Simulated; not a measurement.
# BeCrF5, a composed functional: a self-consistent calculation at fixed positions

Program: an electronic-structure code (development build), plane waves with its own PAW datasets. The cell is a crystal's, with a point defect. It was generated, and needn't be a real material.

## Input

Lengths are in Å, energies in eV and positions fractional. Keys for the starting density, mixing and convergence are left out.

```yaml
crystal:
  lattice:
    - [0.013447, 5.371402, 0.061014]
    - [5.494036, 0.013447, 0.041152]
    - [2.722347, 2.645878, -4.104818]
  atoms:
    - { symbol: Be, position: [0.007732, 0.00661, 0.997513] }
    - { symbol: Cr, position: [0.496834, 0.500543, 0.011403] }
    - { symbol: F, position: [0.2446, 0.762404, 0.000328] }
    - { symbol: F, position: [0.778076, 0.773284, 0.99041] }
    - { symbol: F, position: [0.744825, 0.234718, 0.00655] }
    - { symbol: F, position: [0.194708, 0.227828, 0.57151] }
    - { symbol: F, position: [0.794559, 0.77234, 0.445417] }
kpoints:
  mp_grid: { grid: [4, 4, 4], shift: [0.5, 0.5, 0.5] }
magnetization:
  spin_polarized: false
scf:
  occupations: { method: fermi_dirac }
  lower_state_search: "off"
hamiltonian:
  pseudopotentials: { kind: paw }
  xc: { exchange: { pbe: 0.85, slater: 0.15 }, correlation: pbesol }
basis:
  ecutwfc: 420
```

## Result

- Free energy: -7492.6580 eV per cell, -1070.3797 eV per atom (its zero depends on the PAW datasets)
- Energy extrapolated to zero smearing: -7492.4556 eV per cell
- Valence electrons: 51
- k-points at the start of the run: 32
- Spin: not polarised

Electrons near each atom are the smooth valence density's integral over a sphere (radii in Å: Be 1.31, Cr 1.40, F 0.96). The spheres may overlap, only waves up to 11 Å⁻¹ are summed, and the values aren't ionic charges.

| Atom | Electrons |
|---|---|
| Be 1 | 2.32 |
| Cr 2 | 12.87 |
| F 3 | 6.66 |
| F 4 | 6.64 |
| F 5 | 6.65 |
| F 6 | 6.64 |
| F 7 | 6.62 |

Long-wave Fourier components of the smooth valence density, as its integral over the cell times exp(-iG·r), in electrons:

| h k l | d, Å | Re | Im |
|---|---|---|---|
| 0 1 0 | 4.614 | -6.48 | 6.53 |
| 1 0 0 | 4.557 | -5.21 | 6.34 |
| 0 1 1 | 4.551 | -5.59 | 7.13 |
| 1 0 1 | 4.465 | -8.17 | 6.99 |
| 0 0 1 | 4.155 | 18.2 | -0.02 |
| 1 1 1 | 3.849 | 29.5 | 0.95 |
| 1 -1 0 | 3.831 | 16.8 | 0.16 |
| 1 1 0 | 2.862 | 5.18 | 1.94 |
| 1 -1 -1 | 2.824 | -5.20 | -0.93 |
| 1 -1 1 | 2.809 | -6.55 | -0.10 |
| 1 1 2 | 2.787 | 4.45 | 0.66 |
| 0 2 1 | 2.747 | 3.92 | -0.04 |
| 2 0 1 | 2.685 | 3.66 | 0.85 |
| 0 1 -1 | 2.488 | -10.9 | 4.02 |

This state isn't known to be the ground state.
